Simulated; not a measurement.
# Ir3B2La, r2SCAN with spin-orbit coupling: a self-consistent calculation at fixed positions

Program: an electronic-structure code (development build), plane waves with its own PAW datasets. The cell is a known structure type with other elements put in, at an estimated volume. It was generated, and needn't be a real material.

## Input

Lengths are in Å, energies in eV and positions fractional. Keys for the starting density, mixing and convergence are left out.

```yaml
crystal:
  lattice:
    - [5.419632, 0.0, 0.0]
    - [-2.709816, 4.69354, 0.0]
    - [0.0, 0.0, 3.215399]
  atoms:
    - { symbol: Ir, position: [0.5, 0.0, 0.5], spin: 1, spin_axis: [0.0, 0.0, 1.0] }
    - { symbol: Ir, position: [0.5, 0.5, 0.5], spin: 1, spin_axis: [0.0, 0.0, 1.0] }
    - { symbol: Ir, position: [0.0, 0.5, 0.5], spin: 1, spin_axis: [0.0, 0.0, 1.0] }
    - { symbol: B, position: [0.3333, 0.6667, 0.0] }
    - { symbol: B, position: [0.6666, 0.3333, 0.0] }
    - { symbol: La, position: [0.0, 0.0, 0.0] }
kpoints:
  mp_grid: { grid: [4, 4, 6], shift: [0.0, 0.0, 0.0] }
magnetization:
  noncollinear: true
  spin_orbit: true
scf:
  occupations: { method: fermi_dirac }
hamiltonian:
  pseudopotentials: { kind: paw_fr }
  xc: r2scan
basis:
  ecutwfc: 500
```

## Result

- Free energy: -42339.5829 eV per cell, -7056.5971 eV per atom (its zero depends on the PAW datasets)
- Energy extrapolated to zero smearing: -42339.5469 eV per cell
- Valence electrons: 68
- k-points at the start of the run: 40
- Spin: spinor wavefunctions, with every site's spin moment under 0.01 μB

Electrons near each atom are the smooth valence density's integral over a sphere (radii in Å: Ir 1.40, B 1.15, La 1.40). The spheres may overlap, only waves up to 11 Å⁻¹ are summed, and the values aren't ionic charges.

| Atom | Electrons |
|---|---|
| Ir 1 | 16.38 |
| Ir 2 | 16.37 |
| Ir 3 | 16.37 |
| B 4 | 3.09 |
| B 5 | 3.09 |
| La 6 | 8.37 |

Long-wave Fourier components of the smooth valence density, as its integral over the cell times exp(-iG·r), in electrons:

| h k l | d, Å | Re | Im |
|---|---|---|---|
| 0 1 0 | 4.694 | -8.65 | 0.00 |
| 1 0 0 | 4.694 | -8.66 | 0.00 |
| 1 -1 0 | 4.694 | -8.66 | 0.00 |
| 0 0 1 | 3.215 | -24.3 | 0.00 |
| 1 1 0 | 2.710 | -3.65 | 0.00 |
| 1 -2 0 | 2.710 | -3.65 | 0.00 |
| 2 -1 0 | 2.710 | -3.65 | 0.00 |
| 0 1 1 | 2.653 | 10.8 | 0.00 |
| 0 1 -1 | 2.653 | 10.8 | 0.00 |
| 1 0 1 | 2.653 | 10.8 | 0.00 |
| 1 0 -1 | 2.653 | 10.8 | 0.00 |
| 1 -1 1 | 2.653 | 10.8 | 0.00 |
| 1 -1 -1 | 2.653 | 10.8 | 0.00 |
| 0 2 0 | 2.347 | 23.6 | 0.00 |

This state isn't known to be the ground state.
